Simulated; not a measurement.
# FeO3W, PBE: a self-consistent calculation at fixed positions

Program: an electronic-structure code (development build), plane waves with its own PAW datasets. The system is an isolated atom, molecule or cluster in a periodic box.

## Input

Lengths are in Å, energies in eV and positions fractional. Keys for the starting density, mixing and convergence are left out.

```yaml
crystal:
  lattice:
    - [9.302417, 0.0, 0.0]
    - [0.0, 9.653145, 0.0]
    - [0.0, 0.0, 10.755227]
  atoms:
    - { symbol: Fe, position: [0.478345166, 0.631121795, 0.668920545], spin: 4 }
    - { symbol: O, position: [0.617214021, 0.469811373, 0.597187762] }
    - { symbol: W, position: [0.566579683, 0.368878205, 0.45071868], spin: 1 }
    - { symbol: O, position: [0.61510343, 0.489542376, 0.331079455] }
    - { symbol: O, position: [0.382785979, 0.383564279, 0.459370368] }
kpoints:
  mp_grid: { grid: [1, 1, 1], shift: [0.0, 0.0, 0.0] }
magnetization:
  spin_polarized: true
scf:
  occupations: { method: fermi_dirac, width: 0.033 }
hamiltonian:
  pseudopotentials: { kind: paw }
  xc: pbe
basis:
  ecutwfc: 420
```

## Result

- Free energy: -16560.7453 eV per cell, -3312.1491 eV per atom (its zero depends on the PAW datasets)
- Energy extrapolated to zero smearing: -16560.7280 eV per cell
- Valence electrons: 48
- k-points at the start of the run: 1
- Spin: collinear
- Total spin moment of the cell: about 5.6 μB

Electrons near each atom are the smooth valence density's integral over a sphere (radii in Å: Fe 1.40, O 0.95, W 1.40). The spheres may overlap, only waves up to 11 Å⁻¹ are summed, and the values aren't ionic charges. The spin moments are the program's own, from other spheres that don't overlap.

| Atom | Electrons | Spin moment, μB |
|---|---|---|
| Fe 1 | 14.68 | 3.41 |
| O 2 | 5.60 | 0.09 |
| W 3 | 13.37 | 0.15 |
| O 4 | 5.61 | 0.00 |
| O 5 | 5.70 | 0.00 |

Long-wave Fourier components of the smooth valence density, as its integral over the cell times exp(-iG·r), in electrons:

| h k l | d, Å | Re | Im |
|---|---|---|---|
| 0 0 1 | 10.755 | -33.3 | 6.03 |
| 0 1 0 | 9.653 | -35.3 | -3.62 |
| 1 0 0 | 9.302 | -39.7 | 6.99 |
| 0 1 1 | 7.184 | 11.7 | 4.61 |
| 0 1 -1 | 7.184 | 37.0 | 11.2 |
| 1 0 1 | 7.036 | 30.5 | -11.7 |
| 1 0 -1 | 7.036 | 23.8 | 2.03 |
| 1 1 0 | 6.698 | 32.0 | -5.50 |
| 1 -1 0 | 6.698 | 25.5 | -7.89 |
| 1 1 1 | 5.686 | -12.4 | 4.03 |
| 1 1 -1 | 5.686 | -30.8 | -6.26 |
| 1 -1 1 | 5.686 | -31.7 | 12.9 |
| 1 -1 -1 | 5.686 | -3.53 | 7.03 |
| 0 0 2 | 5.378 | 5.26 | -3.38 |

A later search on this cell and these settings reached a state 8.5 meV per atom lower, so the state above isn't the ground state.
